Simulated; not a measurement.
# Pt2Tl4, PBE: a self-consistent calculation at fixed positions

Program: an electronic-structure code (development build), plane waves with its own PAW datasets. The cell is strained, with displaced atoms. It was generated, and needn't be a real material.

## Input

Lengths are in Å, energies in eV and positions fractional. Keys for the starting density, mixing and convergence are left out.

```yaml
crystal:
  lattice:
    - [-0.055789, 0.121551, 5.57651]
    - [3.3573, -3.195716, 2.679557]
    - [3.409599, 3.192226, -2.747947]
  atoms:
    - { symbol: Pt, position: [0.252621, 0.002434, 0.99744] }
    - { symbol: Pt, position: [0.732946, 0.995887, 0.988268] }
    - { symbol: Tl, position: [0.659285, 0.500437, 0.81955] }
    - { symbol: Tl, position: [0.145858, 0.184402, 0.49128] }
    - { symbol: Tl, position: [0.345273, 0.497113, 0.180983] }
    - { symbol: Tl, position: [0.841491, 0.814054, 0.498173] }
kpoints:
  mp_grid: { grid: [4, 4, 4], shift: [0.5, 0.5, 0.5] }
magnetization:
  spin_polarized: false
scf:
  occupations: { method: fermi_dirac }
  lower_state_search: "off"
hamiltonian:
  pseudopotentials: { kind: paw }
  xc: pbe
basis:
  ecutwfc: 420
```

## Result

- Free energy: -70822.2498 eV per cell, -11803.7083 eV per atom (its zero depends on the PAW datasets)
- Energy extrapolated to zero smearing: -70822.2124 eV per cell
- Valence electrons: 88
- k-points at the start of the run: 32
- Spin: not polarised

Electrons near each atom are the smooth valence density's integral over a sphere (radii in Å: Pt 1.40, Tl 1.40). The spheres may overlap, only waves up to 11 Å⁻¹ are summed, and the values aren't ionic charges.

| Atom | Electrons |
|---|---|
| Pt 1 | 17.07 |
| Pt 2 | 17.07 |
| Tl 3 | 11.41 |
| Tl 4 | 11.40 |
| Tl 5 | 11.39 |
| Tl 6 | 11.40 |

Long-wave Fourier components of the smooth valence density, as its integral over the cell times exp(-iG·r), in electrons:

| h k l | d, Å | Re | Im |
|---|---|---|---|
| 0 1 0 | 4.690 | 17.2 | 0.04 |
| 0 0 1 | 4.688 | 17.7 | 0.64 |
| 1 0 -1 | 4.344 | -1.58 | -0.19 |
| 1 0 0 | 4.328 | -1.27 | 0.50 |
| 1 1 0 | 4.259 | -1.89 | -0.61 |
| 1 1 -1 | 4.141 | -1.33 | 0.15 |
| 0 1 1 | 3.383 | 10.9 | 0.92 |
| 0 1 -1 | 3.252 | 11.6 | -0.82 |
| 2 1 -1 | 2.786 | 5.23 | -0.63 |
| 1 -1 -1 | 2.686 | -18.4 | 0.11 |
| 1 -1 0 | 2.648 | 17.5 | 0.23 |
| 1 1 1 | 2.645 | 15.7 | 0.16 |
| 1 0 -2 | 2.639 | 18.1 | -0.29 |
| 1 0 1 | 2.628 | -20.4 | -0.48 |

This state isn't known to be the ground state.
